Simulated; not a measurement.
# Pd2Ag2S2, PBE with spin-orbit coupling: a self-consistent calculation at fixed positions

Program: an electronic-structure code (development build), plane waves with its own PAW datasets. The cell is a known structure type with other elements put in, at an estimated volume. It was generated, and needn't be a real material.

## Input

Lengths are in Å, energies in eV and positions fractional. Keys for the starting density, mixing and convergence are left out.

```yaml
crystal:
  lattice:
    - [2.057284, 3.353794, 0.0]
    - [2.057284, -3.353794, 0.0]
    - [0.0, 0.0, -8.07607]
  atoms:
    - { symbol: Pd, position: [0.4328, 0.5672, 0.7514], spin: 1, spin_axis: [0.0, 0.0, -1.0] }
    - { symbol: Pd, position: [0.5672, 0.4328, 0.2514], spin: 1, spin_axis: [0.0, 0.0, -1.0] }
    - { symbol: Ag, position: [0.995, 0.005, 0.5] }
    - { symbol: Ag, position: [0.005, 0.995, 0.0] }
    - { symbol: S, position: [0.7859, 0.2141, 0.7516] }
    - { symbol: S, position: [0.2141, 0.7859, 0.2516] }
kpoints:
  mp_grid: { grid: [5, 5, 3], shift: [0.0, 0.0, 0.5] }
magnetization:
  noncollinear: true
  spin_orbit: true
scf:
  occupations: { method: fermi_dirac }
hamiltonian:
  pseudopotentials: { kind: paw_fr }
  xc: pbe
basis:
  ecutwfc: 420
```

## Result

- Free energy: -30939.9590 eV per cell, -5156.6598 eV per atom (its zero depends on the PAW datasets)
- Energy extrapolated to zero smearing: -30939.9049 eV per cell
- Valence electrons: 86
- k-points at the start of the run: 22
- Spin: spinor wavefunctions, with every site's spin moment under 0.01 μB

Electrons near each atom are the smooth valence density's integral over a sphere (radii in Å: Pd 1.40, Ag 1.40, S 1.32). The spheres may overlap, only waves up to 11 Å⁻¹ are summed, and the values aren't ionic charges.

| Atom | Electrons |
|---|---|
| Pd 1 | 17.49 |
| Pd 2 | 17.49 |
| Ag 3 | 18.04 |
| Ag 4 | 18.04 |
| S 5 | 5.63 |
| S 6 | 5.63 |

Long-wave Fourier components of the smooth valence density, as its integral over the cell times exp(-iG·r), in electrons:

| h k l | d, Å | Re | Im |
|---|---|---|---|
| 0 0 2 | 4.038 | -5.47 | 0.64 |
| 0 1 0 | 3.507 | 5.60 | 0.00 |
| 1 0 0 | 3.507 | 5.60 | 0.00 |
| 1 -1 0 | 3.354 | 38.3 | 0.00 |
| 0 1 1 | 3.217 | -4.43 | 0.86 |
| 0 1 -1 | 3.217 | 4.43 | 0.86 |
| 1 0 1 | 3.217 | 4.43 | -0.86 |
| 1 0 -1 | 3.217 | -4.43 | -0.86 |
| 1 -1 1 | 3.097 | -20.2 | -1.44 |
| 1 -1 -1 | 3.097 | 20.2 | -1.44 |
| 0 1 2 | 2.648 | 40.9 | -0.32 |
| 0 1 -2 | 2.648 | 40.9 | 0.32 |
| 1 0 2 | 2.648 | 40.9 | -0.32 |
| 1 0 -2 | 2.648 | 40.9 | 0.32 |

This state isn't known to be the ground state.
